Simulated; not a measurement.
# HfGaNi2, PBE: a self-consistent calculation at fixed positions

Program: an electronic-structure code (development build), plane waves with its own PAW datasets. The cell is a known structure type with other elements put in, at an estimated volume. It was generated, and needn't be a real material.

## Input

Lengths are in Å, energies in eV and positions fractional. Keys for the starting density, mixing and convergence are left out.

```yaml
crystal:
  lattice:
    - [0.0, 3.013537, 3.013537]
    - [3.013537, 0.0, 3.013537]
    - [3.013537, 3.013537, 0.0]
  atoms:
    - { symbol: Hf, position: [0.5, 0.5, 0.5] }
    - { symbol: Ga, position: [0.0, 0.0, 0.0] }
    - { symbol: Ni, position: [0.25, 0.25, 0.25] }
    - { symbol: Ni, position: [0.75, 0.75, 0.75] }
kpoints:
  mp_grid: { grid: [5, 5, 5], shift: [0.0, 0.0, 0.0] }
magnetization:
  spin_polarized: false
scf:
  occupations: { method: fermi_dirac }
  lower_state_search: "off"
hamiltonian:
  pseudopotentials: { kind: paw }
  xc: pbe
basis:
  ecutwfc: 420
```

## Result

- Free energy: -31185.9985 eV per cell, -7796.4996 eV per atom (its zero depends on the PAW datasets)
- Energy extrapolated to zero smearing: -31185.9485 eV per cell
- Valence electrons: 75
- k-points at the start of the run: 10
- Spin: not polarised

Electrons near each atom are the smooth valence density's integral over a sphere (radii in Å: Hf 1.40, Ga 1.40, Ni 1.38). The spheres may overlap, only waves up to 11 Å⁻¹ are summed, and the values aren't ionic charges.

| Atom | Electrons |
|---|---|
| Hf 1 | 24.27 |
| Ga 2 | 12.42 |
| Ni 3 | 17.96 |
| Ni 4 | 17.96 |

Long-wave Fourier components of the smooth valence density, as its integral over the cell times exp(-iG·r), in electrons:

| h k l | d, Å | Re | Im |
|---|---|---|---|
| 0 0 1 | 3.480 | -9.19 | 0.00 |
| 0 1 0 | 3.480 | -9.19 | 0.00 |
| 1 0 0 | 3.480 | -9.19 | 0.00 |
| 1 1 1 | 3.480 | -9.19 | 0.00 |
| 0 1 1 | 3.014 | -0.79 | 0.00 |
| 1 0 1 | 3.014 | -0.79 | 0.00 |
| 1 1 0 | 3.014 | -0.79 | 0.00 |
| 1 2 1 | 2.131 | 42.2 | 0.00 |
| 2 1 1 | 2.131 | 42.2 | 0.00 |
| 0 1 -1 | 2.131 | 42.2 | 0.00 |
| 1 0 -1 | 2.131 | 42.2 | 0.00 |
| 1 1 2 | 2.131 | 42.2 | 0.00 |
| 1 -1 0 | 2.131 | 42.2 | 0.00 |
| 1 2 2 | 1.817 | -4.34 | 0.00 |

This state isn't known to be the ground state.
